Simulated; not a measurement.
# Si4Cu4Tb3F, a composed functional: a self-consistent calculation at fixed positions

Program: an electronic-structure code (development build), plane waves with its own PAW datasets. The cell is a crystal's, with a point defect. It was generated, and needn't be a real material.

## Input

Lengths are in Å, energies in eV and positions fractional. Keys for the starting density, mixing and convergence are left out.

```yaml
crystal:
  lattice:
    - [-0.025523, -0.037999, 4.114675]
    - [-0.068752, -6.590192, 0.060157]
    - [6.939461, 3.386178, -2.129779]
  atoms:
    - { symbol: Si, position: [0.225303, 0.705772, 0.426074] }
    - { symbol: Si, position: [0.785027, 0.282567, 0.571361] }
    - { symbol: Cu, position: [0.331808, 0.152222, 0.666288] }
    - { symbol: Cu, position: [0.653346, 0.841945, 0.335488] }
    - { symbol: Cu, position: [0.316828, 0.517722, 0.65425] }
    - { symbol: Cu, position: [0.692009, 0.501816, 0.350109] }
    - { symbol: Si, position: [0.526256, 0.826631, 0.999653] }
    - { symbol: Si, position: [0.509612, 0.155988, 0.00206] }
    - { symbol: Tb, position: [0.146582, 0.120477, 0.238642] }
    - { symbol: Tb, position: [0.878846, 0.86773, 0.759265] }
    - { symbol: Tb, position: [0.004964, 0.510414, 0.003137] }
    - { symbol: F, position: [0.088227, 0.90556, 0.507558] }
kpoints:
  mp_grid: { grid: [5, 3, 3], shift: [0.5, 0.0, 0.0] }
magnetization:
  spin_polarized: false
scf:
  occupations: { method: fermi_dirac, width: 0.1024 }
  lower_state_search: "off"
hamiltonian:
  pseudopotentials: { kind: paw }
  xc: { exchange: { b88: 0.17, pbe: 0.83 }, correlation: pbe }
basis:
  ecutwfc: 420
```

## Result

- Free energy: -59690.5816 eV per cell, -4974.2151 eV per atom (its zero depends on the PAW datasets)
- Energy extrapolated to zero smearing: -59689.3422 eV per cell
- Valence electrons: 156
- k-points at the start of the run: 23
- Spin: not polarised

Electrons near each atom are the smooth valence density's integral over a sphere (radii in Å: Si 1.40, Cu 1.40, Tb 1.40, F 0.96). The spheres may overlap, only waves up to 11 Å⁻¹ are summed, and the values aren't ionic charges.

| Atom | Electrons |
|---|---|
| Si 1 | 6.40 |
| Si 2 | 3.47 |
| Cu 3 | 19.59 |
| Cu 4 | 19.16 |
| Cu 5 | 18.75 |
| Cu 6 | 18.82 |
| Si 7 | 3.75 |
| Si 8 | 3.72 |
| Tb 9 | 17.05 |
| Tb 10 | 17.07 |
| Tb 11 | 16.88 |
| F 12 | 7.21 |

Long-wave Fourier components of the smooth valence density, as its integral over the cell times exp(-iG·r), in electrons:

| h k l | d, Å | Re | Im |
|---|---|---|---|
| 0 0 1 | 6.891 | -25.5 | 0.30 |
| 0 1 -1 | 5.992 | -8.21 | -4.01 |
| 0 1 0 | 5.897 | -1.82 | 8.09 |
| 1 0 -1 | 3.955 | -4.22 | 0.57 |
| 1 0 0 | 3.929 | 4.63 | -4.93 |
| 0 1 -2 | 3.805 | 2.20 | 3.86 |
| 0 1 1 | 3.732 | -1.44 | -3.48 |
| 1 1 -1 | 3.518 | 32.2 | -0.79 |
| 1 -1 0 | 3.461 | 33.1 | -7.30 |
| 0 0 2 | 3.445 | -27.4 | -0.92 |
| 0 2 -1 | 3.294 | -1.42 | -3.36 |
| 1 1 -2 | 3.161 | -15.6 | 4.20 |
| 1 1 0 | 3.107 | -24.3 | -1.51 |
| 1 -1 1 | 3.094 | -23.5 | 4.63 |

This state isn't known to be the ground state.
